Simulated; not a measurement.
# In4Eu2, a composed functional: a self-consistent calculation at fixed positions

Program: an electronic-structure code (development build), plane waves with its own PAW datasets. The cell is a known structure type with other elements put in, at an estimated volume. It was generated, and needn't be a real material.

## Input

Lengths are in Å, energies in eV and positions fractional. Keys for the starting density, mixing and convergence are left out.

```yaml
crystal:
  lattice:
    - [0.0, 4.27166912, 4.27166912]
    - [4.27166912, 0.0, 4.27166912]
    - [4.27166912, 4.27166912, 0.0]
  atoms:
    - { symbol: In, position: [0.625, 0.625, 0.625] }
    - { symbol: In, position: [0.125, 0.625, 0.625] }
    - { symbol: In, position: [0.625, 0.625, 0.125] }
    - { symbol: In, position: [0.625, 0.125, 0.625] }
    - { symbol: Eu, position: [0.0, 0.0, 0.0] }
    - { symbol: Eu, position: [0.25, 0.25, 0.25] }
kpoints:
  mp_grid: { grid: [4, 4, 4], shift: [0.0, 0.0, 0.0] }
magnetization:
  spin_polarized: false
scf:
  occupations: { method: gaussian, width: 0.0218 }
  lower_state_search: "off"
hamiltonian:
  pseudopotentials: { kind: paw }
  xc: { exchange: { rpw86: 0.43, pbe: 0.57 }, correlation: pbe }
basis:
  ecutwfc: 420
```

## Result

- Free energy: -40048.9739 eV per cell, -6674.8290 eV per atom (its zero depends on the PAW datasets)
- Energy extrapolated to zero smearing: -40048.9579 eV per cell
- Valence electrons: 86
- k-points at the start of the run: 8
- Spin: not polarised

Electrons near each atom are the smooth valence density's integral over a sphere (radii in Å: In 1.40, Eu 1.40). The spheres may overlap, only waves up to 11 Å⁻¹ are summed, and the values aren't ionic charges.

| Atom | Electrons |
|---|---|
| In 1 | 11.55 |
| In 2 | 11.55 |
| In 3 | 11.55 |
| In 4 | 11.55 |
| Eu 5 | 14.73 |
| Eu 6 | 14.73 |

Long-wave Fourier components of the smooth valence density, as its integral over the cell times exp(-iG·r), in electrons:

| h k l | d, Å | Re | Im |
|---|---|---|---|
| 0 0 1 | 4.933 | -1.40 | 1.40 |
| 0 1 0 | 4.933 | -1.40 | 1.40 |
| 1 0 0 | 4.933 | -1.40 | 1.40 |
| 1 1 1 | 4.933 | -1.40 | -1.40 |
| 0 1 -1 | 3.021 | 19.2 | 0.00 |
| 1 0 -1 | 3.021 | 19.2 | 0.00 |
| 1 1 2 | 3.021 | 19.2 | 0.00 |
| 1 2 1 | 3.021 | 19.2 | 0.00 |
| 1 -1 0 | 3.021 | 19.2 | 0.00 |
| 2 1 1 | 3.021 | 19.2 | 0.00 |
| 1 1 -1 | 2.576 | 17.5 | -17.5 |
| 1 2 0 | 2.576 | 17.5 | 17.5 |
| 2 1 0 | 2.576 | 17.5 | 17.5 |
| 2 2 1 | 2.576 | 17.5 | -17.5 |

A later search on this cell and these settings reached a state 95 meV per atom lower, so the state above isn't the ground state.
